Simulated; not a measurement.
# ScPt3, r2SCAN: a self-consistent calculation at fixed positions

Program: an electronic-structure code (development build), plane waves with its own PAW datasets. The cell matches entry 1538060 of the Crystallography Open Database, at 0.974 times its volume per atom.

## Input

Lengths are in Å, energies in eV and positions fractional. Keys for the starting density, mixing and convergence are left out.

```yaml
crystal:
  lattice:
    - [3.923457, 0.0, 0.0]
    - [0.0, 3.923457, 0.0]
    - [0.0, 0.0, 3.923457]
  atoms:
    - { symbol: Sc, position: [0.0, 0.0, 0.0] }
    - { symbol: Pt, position: [0.0, 0.5, 0.5] }
    - { symbol: Pt, position: [0.5, 0.0, 0.5] }
    - { symbol: Pt, position: [0.5, 0.5, 0.0] }
kpoints:
  mp_grid: { grid: [5, 5, 5], shift: [0.0, 0.0, 0.0] }
magnetization:
  spin_polarized: false
scf:
  occupations: { method: tetrahedron }
  lower_state_search: "off"
hamiltonian:
  pseudopotentials: { kind: paw }
  xc: r2scan
basis:
  ecutwfc: 500
```

## Result

- Free energy: -39755.4003 eV per cell, -9938.8501 eV per atom (its zero depends on the PAW datasets)
- Valence electrons: 65
- k-points at the start of the run: 10
- Spin: not polarised

Electrons near each atom are the smooth valence density's integral over a sphere (radii in Å: Sc 1.40, Pt 1.40). The spheres may overlap, only waves up to 11 Å⁻¹ are summed, and the values aren't ionic charges.

| Atom | Electrons |
|---|---|
| Sc 1 | 9.88 |
| Pt 2 | 17.22 |
| Pt 3 | 17.22 |
| Pt 4 | 17.22 |

Long-wave Fourier components of the smooth valence density, as its integral over the cell times exp(-iG·r), in electrons:

| h k l | d, Å | Re | Im |
|---|---|---|---|
| 0 0 1 | 3.924 | -5.58 | 0.00 |
| 0 1 0 | 3.924 | -5.58 | 0.00 |
| 1 0 0 | 3.924 | -5.58 | 0.00 |
| 0 1 1 | 2.774 | -4.21 | 0.00 |
| 0 1 -1 | 2.774 | -4.21 | 0.00 |
| 1 0 1 | 2.774 | -4.21 | 0.00 |
| 1 0 -1 | 2.774 | -4.21 | 0.00 |
| 1 1 0 | 2.774 | -4.21 | 0.00 |
| 1 -1 0 | 2.774 | -4.21 | 0.00 |
| 1 1 1 | 2.265 | 28.0 | 0.00 |
| 1 1 -1 | 2.265 | 28.0 | 0.00 |
| 1 -1 1 | 2.265 | 28.0 | 0.00 |
| 1 -1 -1 | 2.265 | 28.0 | 0.00 |
| 0 0 2 | 1.962 | 22.4 | 0.00 |

This state isn't known to be the ground state.
